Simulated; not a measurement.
# Tl4S4, r2SCAN: a self-consistent calculation at fixed positions

Program: an electronic-structure code (development build), plane waves with its own PAW datasets. The cell is a known structure type with other elements put in, at an estimated volume. It was generated, and needn't be a real material.

## Input

Lengths are in Å, energies in eV and positions fractional. Keys for the starting density, mixing and convergence are left out.

```yaml
crystal:
  lattice:
    - [-3.884776, 3.884776, 3.390702]
    - [3.884776, -3.884776, 3.390702]
    - [3.884776, 3.884776, -3.390702]
  atoms:
    - { symbol: Tl, position: [0.25, 0.25, 0.0] }
    - { symbol: Tl, position: [0.75, 0.75, 0.0] }
    - { symbol: Tl, position: [0.75, 0.25, 0.5] }
    - { symbol: Tl, position: [0.25, 0.75, 0.5] }
    - { symbol: S, position: [0.679, 0.179, 0.858] }
    - { symbol: S, position: [0.179, 0.321, 0.5] }
    - { symbol: S, position: [0.321, 0.821, 0.142] }
    - { symbol: S, position: [0.821, 0.679, 0.5] }
kpoints:
  mp_grid: { grid: [4, 4, 4], shift: [0.5, 0.5, 0.5] }
magnetization:
  spin_polarized: false
scf:
  occupations: { method: fermi_dirac }
  lower_state_search: "off"
hamiltonian:
  pseudopotentials: { kind: paw }
  xc: r2scan
basis:
  ecutwfc: 500
```

## Result

- Free energy: -49460.1335 eV per cell, -6182.5167 eV per atom (its zero depends on the PAW datasets)
- Energy extrapolated to zero smearing: -49460.1313 eV per cell
- Valence electrons: 76
- k-points at the start of the run: 11
- Spin: not polarised

Electrons near each atom are the smooth valence density's integral over a sphere (radii in Å: Tl 1.40, S 1.32). The spheres may overlap, only waves up to 11 Å⁻¹ are summed, and the values aren't ionic charges.

| Atom | Electrons |
|---|---|
| Tl 1 | 11.16 |
| Tl 2 | 11.16 |
| Tl 3 | 11.28 |
| Tl 4 | 11.28 |
| S 5 | 5.22 |
| S 6 | 5.22 |
| S 7 | 5.22 |
| S 8 | 5.22 |

Long-wave Fourier components of the smooth valence density, as its integral over the cell times exp(-iG·r), in electrons:

| h k l | d, Å | Re | Im |
|---|---|---|---|
| 0 0 1 | 5.494 | -3.43 | 0.00 |
| 1 -1 0 | 5.494 | -3.43 | 0.00 |
| 1 -1 1 | 3.885 | 25.3 | 0.00 |
| 1 -1 -1 | 3.885 | 25.3 | 0.00 |
| 1 1 -1 | 3.391 | -18.1 | 0.00 |
| 0 1 1 | 3.092 | 7.82 | 0.00 |
| 0 1 -2 | 3.092 | -7.82 | 0.00 |
| 1 0 1 | 3.092 | -7.82 | 0.00 |
| 1 0 -2 | 3.092 | 7.82 | 0.00 |
| 1 -2 0 | 3.092 | -7.82 | 0.00 |
| 1 -2 1 | 3.092 | 7.82 | 0.00 |
| 2 -1 0 | 3.092 | 7.82 | 0.00 |
| 2 -1 -1 | 3.092 | -7.82 | 0.00 |
| 0 2 -1 | 2.885 | -1.89 | 0.00 |

This state isn't known to be the ground state.
